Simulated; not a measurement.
# IrSi, a composed functional: a self-consistent calculation at fixed positions

Program: an electronic-structure code (development build), plane waves with its own PAW datasets. The cell is a known structure type with other elements put in, at an estimated volume. It was generated, and needn't be a real material.

## Input

Lengths are in Å, energies in eV and positions fractional. Keys for the starting density, mixing and convergence are left out.

```yaml
crystal:
  lattice:
    - [2.90137655, 0.0, 0.0]
    - [0.0, 2.90137655, 0.0]
    - [0.0, 0.0, 2.90137655]
  atoms:
    - { symbol: Ir, position: [0.5, 0.5, 0.5], spin: 1.0 }
    - { symbol: Si, position: [0.0, 0.0, 0.0], spin: 0.0 }
kpoints:
  mp_grid: { grid: [6, 6, 6], shift: [0, 0, 0] }
magnetization:
  spin_polarized: true
scf:
  occupations: { method: fermi_dirac }
hamiltonian:
  pseudopotentials: { kind: paw }
  xc:
    exchange: pbe
    correlation: pbe
    exx: { coeff: 0.115, omega: 0.213 }
basis:
  ecutwfc: 420
```

## Result

- Free energy: -12572.4484 eV per cell, -6286.2242 eV per atom (its zero depends on the PAW datasets)
- Energy extrapolated to zero smearing: -12572.4254 eV per cell
- Valence electrons: 21
- k-points at the start of the run: 20
- Spin: collinear
- Total spin moment of the cell: about 0.5 μB

Electrons near each atom are the smooth valence density's integral over a sphere (radii in Å: Ir 1.40, Si 1.40). The spheres may overlap, only waves up to 11 Å⁻¹ are summed, and the values aren't ionic charges. The spin moments are the program's own, from other spheres that don't overlap.

| Atom | Electrons | Spin moment, μB |
|---|---|---|
| Ir 1 | 16.54 | 0.42 |
| Si 2 | 4.18 | 0.03 |

Long-wave Fourier components of the smooth valence density, as the integral over the cell of the density times exp(-iG·r), in electrons:

| h k l | d, Å | Re | Im |
|---|---|---|---|
| 0 0 1 | 2.901 | -8.69 | 0.00 |
| 0 1 0 | 2.901 | -8.69 | 0.00 |
| 1 0 0 | 2.901 | -8.69 | 0.00 |
| 0 1 1 | 2.052 | 5.99 | 0.00 |
| 0 1 -1 | 2.052 | 5.99 | 0.00 |
| 1 0 1 | 2.052 | 5.99 | 0.00 |
| 1 0 -1 | 2.052 | 5.99 | 0.00 |
| 1 1 0 | 2.052 | 5.99 | 0.00 |
| 1 -1 0 | 2.052 | 5.99 | 0.00 |
| 1 1 1 | 1.675 | -4.04 | 0.00 |
| 1 1 -1 | 1.675 | -4.04 | 0.00 |
| 1 -1 1 | 1.675 | -4.04 | 0.00 |
| 1 -1 -1 | 1.675 | -4.04 | 0.00 |
| 0 0 2 | 1.451 | 2.35 | 0.00 |

This state isn't known to be the ground state.
